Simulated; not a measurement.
# CdZnC2O6, r2SCAN: a self-consistent calculation at fixed positions

Program: an electronic-structure code (development build), plane waves with its own PAW datasets. The cell is a known structure type with other elements put in, at an estimated volume. It was generated, and needn't be a real material.

## Input

Lengths are in Å, energies in eV and positions fractional. Keys for the starting density, mixing and convergence are left out.

```yaml
crystal:
  lattice:
    - [2.374198, 4.112228, 0.0]
    - [-2.374198, 4.112228, 0.0]
    - [0.0, -2.741485, 5.182451]
  atoms:
    - { symbol: Cd, position: [0.0, 0.0, 0.0] }
    - { symbol: Zn, position: [0.5, 0.5, 0.5] }
    - { symbol: C, position: [0.2435, 0.2435, 0.7305] }
    - { symbol: C, position: [0.7565, 0.7565, 0.2695] }
    - { symbol: O, position: [0.7618, 0.7662, 0.8367] }
    - { symbol: O, position: [0.3087, 0.7618, 0.8367] }
    - { symbol: O, position: [0.7662, 0.3087, 0.8367] }
    - { symbol: O, position: [0.2382, 0.2338, 0.1633] }
    - { symbol: O, position: [0.6913, 0.2382, 0.1633] }
    - { symbol: O, position: [0.2338, 0.6913, 0.1633] }
kpoints:
  mp_grid: { grid: [5, 5, 4], shift: [0.0, 0.0, 0.5] }
magnetization:
  spin_polarized: false
scf:
  occupations: { method: fermi_dirac, width: 0.0167 }
  lower_state_search: "off"
hamiltonian:
  pseudopotentials: { kind: paw }
  xc: r2scan
basis:
  ecutwfc: 500
```

## Result

- Free energy: -15467.1127 eV per cell, -1546.7113 eV per atom (its zero depends on the PAW datasets)
- Energy extrapolated to zero smearing: -15467.1083 eV per cell
- Valence electrons: 76
- k-points at the start of the run: 50
- Spin: not polarised

Electrons near each atom are the smooth valence density's integral over a sphere (radii in Å: Cd 1.40, Zn 1.40, C 1.06, O 0.95). The spheres may overlap, only waves up to 11 Å⁻¹ are summed, and the values aren't ionic charges.

| Atom | Electrons |
|---|---|
| Cd 1 | 22.99 |
| Zn 2 | 11.20 |
| C 3 | 2.76 |
| C 4 | 2.76 |
| O 5 | 5.72 |
| O 6 | 5.72 |
| O 7 | 5.72 |
| O 8 | 5.72 |
| O 9 | 5.72 |
| O 10 | 5.72 |

Long-wave Fourier components of the smooth valence density, as its integral over the cell times exp(-iG·r), in electrons:

| h k l | d, Å | Re | Im |
|---|---|---|---|
| 0 0 1 | 5.183 | 22.8 | 0.00 |
| 1 0 0 | 3.975 | 4.27 | 0.00 |
| 1 1 -1 | 3.975 | 4.27 | 0.00 |
| 0 1 0 | 3.975 | 4.27 | 0.00 |
| 1 1 0 | 3.635 | 26.9 | 0.00 |
| 1 0 -1 | 3.635 | 26.9 | 0.00 |
| 0 1 -1 | 3.635 | 26.9 | 0.00 |
| 0 1 1 | 2.825 | 15.8 | 0.00 |
| 1 0 1 | 2.825 | 15.8 | 0.00 |
| 1 1 -2 | 2.825 | 15.8 | 0.00 |
| 0 0 2 | 2.591 | 5.31 | 0.00 |
| 0 1 -2 | 2.480 | 12.3 | 0.00 |
| 1 0 -2 | 2.480 | 12.3 | 0.00 |
| 1 1 1 | 2.480 | 12.3 | 0.00 |

This state isn't known to be the ground state.
